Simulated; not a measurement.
# Pr4Rb2Cu2S8, PBE: a self-consistent calculation at fixed positions

Program: an electronic-structure code (development build), plane waves with its own PAW datasets. The cell is a known structure type with other elements put in, at an estimated volume. It was generated, and needn't be a real material.

## Input

Lengths are in Å, energies in eV and positions fractional. Keys for the starting density, mixing and convergence are left out.

```yaml
crystal:
  lattice:
    - [3.972514, 0.0, 0.0]
    - [1.986257, -6.802546, 0.0]
    - [0.0, 0.0, -13.709392]
  atoms:
    - { symbol: Pr, position: [0.36584, 0.26832, 0.93801] }
    - { symbol: Pr, position: [0.63416, 0.73168, 0.43801] }
    - { symbol: Pr, position: [0.63416, 0.73168, 0.06199] }
    - { symbol: Pr, position: [0.36584, 0.26832, 0.56199] }
    - { symbol: Rb, position: [0.10763, 0.78474, 0.75] }
    - { symbol: Rb, position: [0.89237, 0.21526, 0.25] }
    - { symbol: Cu, position: [0.83481, 0.33038, 0.75] }
    - { symbol: Cu, position: [0.16519, 0.66962, 0.25] }
    - { symbol: S, position: [0.42618, 0.14764, 0.75] }
    - { symbol: S, position: [0.57382, 0.85236, 0.25] }
    - { symbol: S, position: [0.26137, 0.47726, 0.39046] }
    - { symbol: S, position: [0.73863, 0.52274, 0.89046] }
    - { symbol: S, position: [0.73863, 0.52274, 0.60954] }
    - { symbol: S, position: [0.26137, 0.47726, 0.10954] }
    - { symbol: S, position: [0.0, 0.0, 0.0] }
    - { symbol: S, position: [0.0, 0.0, 0.5] }
kpoints:
  mp_grid: { grid: [5, 3, 2], shift: [0.5, 0.5, 0.0] }
magnetization:
  spin_polarized: false
scf:
  occupations: { method: cold, width: 0.0462 }
  lower_state_search: "off"
hamiltonian:
  pseudopotentials: { kind: paw }
  xc: pbe
basis:
  ecutwfc: 420
```

## Result

- Free energy: -54762.1889 eV per cell, -3422.6368 eV per atom (its zero depends on the PAW datasets)
- Energy extrapolated to zero smearing: -54762.1803 eV per cell
- Valence electrons: 156
- k-points at the start of the run: 16
- Spin: not polarised

Electrons near each atom are the smooth valence density's integral over a sphere (radii in Å: Pr 1.40, Rb 1.40, Cu 1.40, S 1.32). The spheres may overlap, only waves up to 11 Å⁻¹ are summed, and the values aren't ionic charges.

| Atom | Electrons |
|---|---|
| Pr 1 | 10.49 |
| Pr 2 | 10.49 |
| Pr 3 | 10.49 |
| Pr 4 | 10.49 |
| Rb 5 | 7.51 |
| Rb 6 | 7.51 |
| Cu 7 | 18.76 |
| Cu 8 | 18.76 |
| S 9 | 5.48 |
| S 10 | 5.48 |
| S 11 | 5.49 |
| S 12 | 5.49 |
| S 13 | 5.49 |
| S 14 | 5.49 |
| S 15 | 5.38 |
| S 16 | 5.38 |

Long-wave Fourier components of the smooth valence density, as its integral over the cell times exp(-iG·r), in electrons:

| h k l | d, Å | Re | Im |
|---|---|---|---|
| 0 0 2 | 6.855 | -16.2 | 0.00 |
| 0 1 0 | 6.803 | -22.9 | 0.00 |
| 0 1 1 | 6.094 | 38.5 | 0.00 |
| 0 1 -1 | 6.094 | -38.5 | 0.00 |
| 0 1 2 | 4.829 | 10.8 | 0.00 |
| 0 1 -2 | 4.829 | 10.8 | 0.00 |
| 1 0 0 | 3.813 | 4.69 | 0.00 |
| 1 1 0 | 3.813 | 4.69 | 0.00 |
| 0 1 3 | 3.793 | 2.01 | 0.00 |
| 0 1 -3 | 3.793 | -2.01 | 0.00 |
| 1 0 1 | 3.674 | -18.2 | 0.00 |
| 1 0 -1 | 3.674 | 18.2 | 0.00 |
| 1 1 1 | 3.674 | 18.2 | 0.00 |
| 1 1 -1 | 3.674 | -18.2 | 0.00 |

This state isn't known to be the ground state.
